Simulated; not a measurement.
# O2Sb4Ta4Mn4, a composed functional: a self-consistent calculation at fixed positions

Program: an electronic-structure code (development build), plane waves with its own PAW datasets. The cell is a known structure type with other elements put in, at an estimated volume. It was generated, and needn't be a real material.

## Input

Lengths are in Å, energies in eV and positions fractional. Keys for the starting density, mixing and convergence are left out.

```yaml
crystal:
  lattice:
    - [4.26659, 0.0, 0.0]
    - [-2.133295, 3.694976, 0.0]
    - [0.0, 0.0, 18.153389]
  atoms:
    - { symbol: O, position: [0.3333, 0.6667, 0.75] }
    - { symbol: O, position: [0.6666, 0.3333, 0.25] }
    - { symbol: Sb, position: [0.3333, 0.6667, 0.3873] }
    - { symbol: Sb, position: [0.6666, 0.3333, 0.8873] }
    - { symbol: Sb, position: [0.3333, 0.6667, 0.1127] }
    - { symbol: Sb, position: [0.6667, 0.3334, 0.6127] }
    - { symbol: Ta, position: [0.0, 0.0, 0.25] }
    - { symbol: Ta, position: [0.0, 0.0, 0.75] }
    - { symbol: Ta, position: [0.0, 0.0, 0.0] }
    - { symbol: Ta, position: [0.0, 0.0, 0.5] }
    - { symbol: Mn, position: [0.3333, 0.6667, 0.6495] }
    - { symbol: Mn, position: [0.6666, 0.3333, 0.1495] }
    - { symbol: Mn, position: [0.3333, 0.6667, 0.8505] }
    - { symbol: Mn, position: [0.6667, 0.3334, 0.3505] }
kpoints:
  mp_grid: { grid: [5, 5, 1], shift: [0.0, 0.0, 0.0] }
magnetization:
  spin_polarized: false
scf:
  occupations: { method: fermi_dirac }
  lower_state_search: "off"
hamiltonian:
  pseudopotentials: { kind: paw }
  xc: { exchange: rpbe, correlation: pbe }
basis:
  ecutwfc: 420
```

## Result

- Free energy: -82492.8772 eV per cell, -5892.3484 eV per atom (its zero depends on the PAW datasets)
- Energy extrapolated to zero smearing: -82492.6072 eV per cell
- Valence electrons: 184
- k-points at the start of the run: 13
- Spin: not polarised

Electrons near each atom are the smooth valence density's integral over a sphere (radii in Å: O 0.95, Sb 1.40, Ta 1.40, Mn 1.40). The spheres may overlap, only waves up to 11 Å⁻¹ are summed, and the values aren't ionic charges.

| Atom | Electrons |
|---|---|
| O 1 | 5.71 |
| O 2 | 5.71 |
| Sb 3 | 13.22 |
| Sb 4 | 13.22 |
| Sb 5 | 13.22 |
| Sb 6 | 13.22 |
| Ta 7 | 10.71 |
| Ta 8 | 10.71 |
| Ta 9 | 10.64 |
| Ta 10 | 10.64 |
| Mn 11 | 14.99 |
| Mn 12 | 14.99 |
| Mn 13 | 14.99 |
| Mn 14 | 14.99 |

Long-wave Fourier components of the smooth valence density, as its integral over the cell times exp(-iG·r), in electrons:

| h k l | d, Å | Re | Im |
|---|---|---|---|
| 0 0 2 | 9.077 | -20.2 | 0.00 |
| 0 0 4 | 4.538 | -38.2 | 0.00 |
| 0 1 0 | 3.695 | -16.8 | 0.01 |
| 1 0 0 | 3.695 | -16.8 | -0.01 |
| 1 -1 0 | 3.695 | -16.9 | -0.02 |
| 0 1 1 | 3.621 | -17.7 | 0.00 |
| 0 1 -1 | 3.621 | 17.7 | -0.01 |
| 1 0 1 | 3.621 | 17.7 | 0.00 |
| 1 0 -1 | 3.621 | -17.7 | -0.01 |
| 1 -1 1 | 3.621 | -17.7 | -0.01 |
| 1 -1 -1 | 3.621 | 17.7 | 0.01 |
| 0 1 2 | 3.422 | 8.27 | 0.00 |
| 0 1 -2 | 3.422 | 8.27 | 0.00 |
| 1 0 2 | 3.422 | 8.27 | 0.00 |

This state isn't known to be the ground state.
